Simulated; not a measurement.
# Fe4Ge2O8, PBE: a self-consistent calculation at fixed positions

Program: an electronic-structure code (development build), plane waves with its own PAW datasets. The cell is a known structure type with other elements put in, at an estimated volume. It was generated, and needn't be a real material.

## Input

Lengths are in Å, energies in eV and positions fractional. Keys for the starting density, mixing and convergence are left out.

```yaml
crystal:
  lattice:
    - [-2.82325664, 0.0, 4.74694525]
    - [2.82325664, 0.0, 4.74694525]
    - [2.82325664, 5.5295845, 0.0]
  atoms:
    - { symbol: Fe, position: [0.48148, 0.48148, 0.25], spin: 4.0 }
    - { symbol: Fe, position: [0.76852, 0.76852, 0.25], spin: -4.0 }
    - { symbol: Fe, position: [0.51852, 0.51852, 0.75], spin: 4.0 }
    - { symbol: Fe, position: [0.23148, 0.23148, 0.75], spin: -4.0 }
    - { symbol: Ge, position: [0.125, 0.125, 0.25], spin: 0.0 }
    - { symbol: Ge, position: [0.875, 0.875, 0.75], spin: 0.0 }
    - { symbol: O, position: [0.3222, 0.1386, 0.0968], spin: 0.0 }
    - { symbol: O, position: [0.1386, 0.3222, 0.4032], spin: 0.0 }
    - { symbol: O, position: [0.2646, 0.7746, 0.4032], spin: 0.0 }
    - { symbol: O, position: [0.7746, 0.2646, 0.0968], spin: 0.0 }
    - { symbol: O, position: [0.6778, 0.8614, 0.9032], spin: 0.0 }
    - { symbol: O, position: [0.8614, 0.6778, 0.5968], spin: 0.0 }
    - { symbol: O, position: [0.7354, 0.2254, 0.5968], spin: 0.0 }
    - { symbol: O, position: [0.2254, 0.7354, 0.9032], spin: 0.0 }
kpoints:
  mp_grid: { grid: [4, 4, 3], shift: [0.0, 0.0, 0.5] }
magnetization:
  spin_polarized: true
scf:
  occupations: { method: fermi_dirac }
hamiltonian:
  pseudopotentials: { kind: paw }
  xc: pbe
basis:
  ecutwfc: 420
```

## Result

- Free energy: -31043.7650 eV per cell, -2217.4118 eV per atom (its zero depends on the PAW datasets)
- Energy extrapolated to zero smearing: -31043.6467 eV per cell
- Valence electrons: 140
- k-points at the start of the run: 17
- Spin: collinear
- Total spin moment of the cell: about -16.0 μB

Electrons near each atom are the smooth valence density's integral over a sphere (radii in Å: Fe 1.40, Ge 1.40, O 0.95). The spheres may overlap, only waves up to 11 Å⁻¹ are summed, and the values aren't ionic charges. The spin moments are the program's own, from other spheres that don't overlap.

| Atom | Electrons | Spin moment, μB |
|---|---|---|
| Fe 1 | 15.58 | -3.31 |
| Fe 2 | 15.58 | -3.31 |
| Fe 3 | 15.58 | -3.31 |
| Fe 4 | 15.58 | -3.31 |
| Ge 5 | 17.10 | -0.01 |
| Ge 6 | 17.10 | -0.01 |
| O 7 | 5.93 | -0.13 |
| O 8 | 5.93 | -0.13 |
| O 9 | 5.93 | -0.13 |
| O 10 | 5.93 | -0.13 |
| O 11 | 5.93 | -0.13 |
| O 12 | 5.93 | -0.13 |
| O 13 | 5.93 | -0.13 |
| O 14 | 5.93 | -0.13 |

Long-wave Fourier components of the smooth valence density, as its integral over the cell times exp(-iG·r), in electrons:

| h k l | d, Å | Re | Im |
|---|---|---|---|
| 0 1 0 | 4.444 | -4.61 | 0.00 |
| 0 1 1 | 4.444 | 4.61 | 0.00 |
| 1 0 0 | 4.444 | -4.61 | 0.00 |
| 1 0 -1 | 4.444 | -4.61 | 0.00 |
| 1 1 1 | 3.602 | -15.1 | 0.00 |
| 1 1 -1 | 3.602 | 15.1 | 0.00 |
| 0 1 2 | 2.936 | -8.28 | 0.00 |
| 0 1 -1 | 2.936 | 8.28 | 0.00 |
| 1 0 1 | 2.936 | -8.28 | 0.00 |
| 1 0 -2 | 2.936 | -8.28 | 0.00 |
| 0 0 2 | 2.765 | -49.7 | 0.00 |
| 1 2 0 | 2.678 | -44.1 | 0.00 |
| 1 2 1 | 2.678 | -44.1 | 0.00 |
| 2 1 0 | 2.678 | -44.1 | 0.00 |

This state isn't known to be the ground state.
